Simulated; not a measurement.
# Ge6I6Mg, PBE: a self-consistent calculation at fixed positions

Program: an electronic-structure code (development build), plane waves with its own PAW datasets. The cell is a known structure type with other elements put in, at an estimated volume. It was generated, and needn't be a real material.

## Input

Lengths are in Å, energies in eV and positions fractional. Keys for the starting density, mixing and convergence are left out.

```yaml
crystal:
  lattice:
    - [6.450607, 0.0, 0.0]
    - [-3.225304, 5.586392, 0.0]
    - [0.0, 0.0, 9.851776]
  atoms:
    - { symbol: Ge, position: [0.3333, 0.6667, 0.0] }
    - { symbol: Ge, position: [0.6666, 0.3333, 0.0] }
    - { symbol: I, position: [0.0, 0.5, 0.24961] }
    - { symbol: I, position: [0.5, 0.0, 0.24961] }
    - { symbol: I, position: [0.5, 0.5, 0.24961] }
    - { symbol: I, position: [0.5, 0.0, 0.75039] }
    - { symbol: I, position: [0.0, 0.5, 0.75039] }
    - { symbol: I, position: [0.5, 0.5, 0.75039] }
    - { symbol: Ge, position: [0.0, 0.0, 0.33851] }
    - { symbol: Ge, position: [0.0, 0.0, 0.66149] }
    - { symbol: Mg, position: [0.0, 0.0, 0.0] }
    - { symbol: Ge, position: [0.3333, 0.6667, 0.5] }
    - { symbol: Ge, position: [0.6666, 0.3333, 0.5] }
kpoints:
  mp_grid: { grid: [3, 3, 2], shift: [0.0, 0.0, 0.0] }
magnetization:
  spin_polarized: false
scf:
  occupations: { method: fermi_dirac, width: 0.0577 }
  lower_state_search: "off"
hamiltonian:
  pseudopotentials: { kind: paw }
  xc: pbe
basis:
  ecutwfc: 420
```

## Result

- Free energy: -72761.6994 eV per cell, -5597.0538 eV per atom (its zero depends on the PAW datasets)
- Energy extrapolated to zero smearing: -72761.6361 eV per cell
- Valence electrons: 196
- k-points at the start of the run: 8
- Spin: not polarised

Electrons near each atom are the smooth valence density's integral over a sphere (radii in Å: Ge 1.40, I 1.40, Mg 1.40). The spheres may overlap, only waves up to 11 Å⁻¹ are summed, and the values aren't ionic charges.

| Atom | Electrons |
|---|---|
| Ge 1 | 12.54 |
| Ge 2 | 12.54 |
| I 3 | 15.12 |
| I 4 | 15.13 |
| I 5 | 15.12 |
| I 6 | 15.13 |
| I 7 | 15.12 |
| I 8 | 15.12 |
| Ge 9 | 12.37 |
| Ge 10 | 12.37 |
| Mg 11 | 8.69 |
| Ge 12 | 12.51 |
| Ge 13 | 12.51 |

Long-wave Fourier components of the smooth valence density, as its integral over the cell times exp(-iG·r), in electrons:

| h k l | d, Å | Re | Im |
|---|---|---|---|
| 0 0 1 | 9.852 | -4.35 | 0.00 |
| 0 1 0 | 5.586 | -20.0 | 0.00 |
| 1 0 0 | 5.586 | -20.0 | -0.01 |
| 1 -1 0 | 5.586 | -20.0 | -0.01 |
| 0 0 2 | 4.926 | -36.9 | 0.00 |
| 0 1 1 | 4.859 | -4.14 | 0.00 |
| 0 1 -1 | 4.859 | -4.14 | 0.00 |
| 1 0 1 | 4.859 | -4.14 | 0.00 |
| 1 0 -1 | 4.859 | -4.14 | 0.00 |
| 1 -1 1 | 4.859 | -4.14 | 0.00 |
| 1 -1 -1 | 4.859 | -4.14 | 0.00 |
| 0 1 2 | 3.695 | 0.56 | 0.00 |
| 0 1 -2 | 3.695 | 0.56 | 0.00 |
| 1 0 2 | 3.695 | 0.55 | -0.01 |

This state isn't known to be the ground state.
